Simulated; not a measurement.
# AsC2H5, PBE: a self-consistent calculation at fixed positions

Program: an electronic-structure code (development build), plane waves with its own PAW datasets. The system is an isolated atom, molecule or cluster in a periodic box.

## Input

Lengths are in Å, energies in eV and positions fractional. Keys for the starting density, mixing and convergence are left out.

```yaml
crystal:
  lattice:
    - [13.049796, 0.0, 0.0]
    - [0.0, 10.900892, 0.0]
    - [0.0, 0.0, 10.848534]
  atoms:
    - { symbol: As, position: [0.554032101, 0.458870837, 0.582989304] }
    - { symbol: C, position: [0.485859263, 0.529596554, 0.490645157] }
    - { symbol: C, position: [0.368714265, 0.494318116, 0.462899548] }
    - { symbol: H, position: [0.66699823, 0.497806493, 0.599429275] }
    - { symbol: H, position: [0.517471588, 0.601353248, 0.420743455] }
    - { symbol: H, position: [0.365061024, 0.398646752, 0.447451747] }
    - { symbol: H, position: [0.335343774, 0.554239348, 0.400570725] }
    - { symbol: H, position: [0.33300177, 0.514279797, 0.553505286] }
kpoints:
  mp_grid: { grid: [1, 1, 1], shift: [0.0, 0.0, 0.0] }
magnetization:
  spin_polarized: false
scf:
  occupations: { method: fermi_dirac }
  lower_state_search: "off"
hamiltonian:
  pseudopotentials: { kind: paw }
  xc: pbe
basis:
  ecutwfc: 420
```

## Result

- Free energy: -5434.4809 eV per cell, -679.3101 eV per atom (its zero depends on the PAW datasets)
- Energy extrapolated to zero smearing: -5434.4809 eV per cell
- Valence electrons: 28
- k-points at the start of the run: 1
- Spin: not polarised

Electrons near each atom are the smooth valence density's integral over a sphere (radii in Å: As 1.40, C 1.06, H 0.66). The spheres may overlap, only waves up to 11 Å⁻¹ are summed, and the values aren't ionic charges.

| Atom | Electrons |
|---|---|
| As 1 | 14.99 |
| C 2 | 4.57 |
| C 3 | 4.60 |
| H 4 | 0.68 |
| H 5 | 0.78 |
| H 6 | 0.91 |
| H 7 | 0.94 |
| H 8 | 0.85 |

Long-wave Fourier components of the smooth valence density, as its integral over the cell times exp(-iG·r), in electrons:

| h k l | d, Å | Re | Im |
|---|---|---|---|
| 1 0 0 | 13.050 | -23.4 | 0.25 |
| 0 1 0 | 10.901 | -26.0 | -2.80 |
| 0 0 1 | 10.848 | -24.3 | 5.73 |
| 1 1 0 | 8.366 | 22.7 | 2.24 |
| 1 -1 0 | 8.366 | 20.7 | -2.74 |
| 1 0 1 | 8.342 | 16.5 | -5.18 |
| 1 0 -1 | 8.342 | 24.1 | 5.64 |
| 0 1 1 | 7.689 | 24.6 | -3.15 |
| 0 1 -1 | 7.689 | 20.5 | 7.69 |
| 1 1 1 | 6.625 | -18.0 | 3.54 |
| 1 1 -1 | 6.625 | -21.3 | -7.94 |
| 1 -1 1 | 6.625 | -12.6 | 6.27 |
| 1 -1 -1 | 6.625 | -23.5 | -2.68 |
| 2 0 0 | 6.525 | 13.3 | -2.87 |

This state isn't known to be the ground state.
